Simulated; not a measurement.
# Al2O2Br2, a composed functional: a self-consistent calculation at fixed positions

Program: an electronic-structure code (development build), plane waves with its own PAW datasets. The cell is a known structure type with other elements put in, at an estimated volume. It was generated, and needn't be a real material.

## Input

Lengths are in Å, energies in eV and positions fractional. Keys for the starting density, mixing and convergence are left out.

```yaml
crystal:
  lattice:
    - [3.609751, 0.0, 0.0]
    - [0.0, 3.609751, 0.0]
    - [0.0, 0.0, 7.468133]
  atoms:
    - { symbol: Al, position: [0.0, 0.5, 0.153] }
    - { symbol: Al, position: [0.5, 0.0, 0.847] }
    - { symbol: O, position: [0.0, 0.0, 0.0] }
    - { symbol: O, position: [0.5, 0.5, 0.0] }
    - { symbol: Br, position: [0.0, 0.5, 0.65] }
    - { symbol: Br, position: [0.5, 0.0, 0.35] }
kpoints:
  mp_grid: { grid: [5, 5, 3], shift: [0.0, 0.0, 0.5] }
magnetization:
  spin_polarized: false
scf:
  occupations: { method: fermi_dirac }
  lower_state_search: "off"
hamiltonian:
  pseudopotentials: { kind: paw }
  xc: { exchange: rpbe, correlation: pbe }
basis:
  ecutwfc: 420
```

## Result

- Free energy: -7800.8670 eV per cell, -1300.1445 eV per atom (its zero depends on the PAW datasets)
- Energy extrapolated to zero smearing: -7800.8552 eV per cell
- Valence electrons: 32
- k-points at the start of the run: 12
- Spin: not polarised

Electrons near each atom are the smooth valence density's integral over a sphere (radii in Å: Al 1.40, O 0.95, Br 1.40). The spheres may overlap, only waves up to 11 Å⁻¹ are summed, and the values aren't ionic charges.

| Atom | Electrons |
|---|---|
| Al 1 | 1.88 |
| Al 2 | 1.88 |
| O 3 | 5.67 |
| O 4 | 5.67 |
| Br 5 | 6.08 |
| Br 6 | 6.08 |

Long-wave Fourier components of the smooth valence density, as the integral over the cell of the density times exp(-iG·r), in electrons:

| h k l | d, Å | Re | Im |
|---|---|---|---|
| 0 0 1 | 7.468 | 7.00 | 0.00 |
| 0 0 2 | 3.734 | 7.35 | 0.00 |
| 0 1 1 | 3.250 | 0.00 | -4.60 |
| 0 1 -1 | 3.250 | 0.00 | 4.60 |
| 1 0 1 | 3.250 | 0.00 | 4.60 |
| 1 0 -1 | 3.250 | 0.00 | -4.60 |
| 0 1 2 | 2.595 | 0.00 | 4.26 |
| 0 1 -2 | 2.595 | 0.00 | -4.26 |
| 1 0 2 | 2.595 | 0.00 | -4.26 |
| 1 0 -2 | 2.595 | 0.00 | 4.26 |
| 1 1 0 | 2.553 | 3.92 | 0.00 |
| 1 -1 0 | 2.553 | 3.92 | 0.00 |
| 0 0 3 | 2.489 | 11.1 | 0.00 |
| 1 1 1 | 2.415 | 9.52 | 0.00 |

This state isn't known to be the ground state.
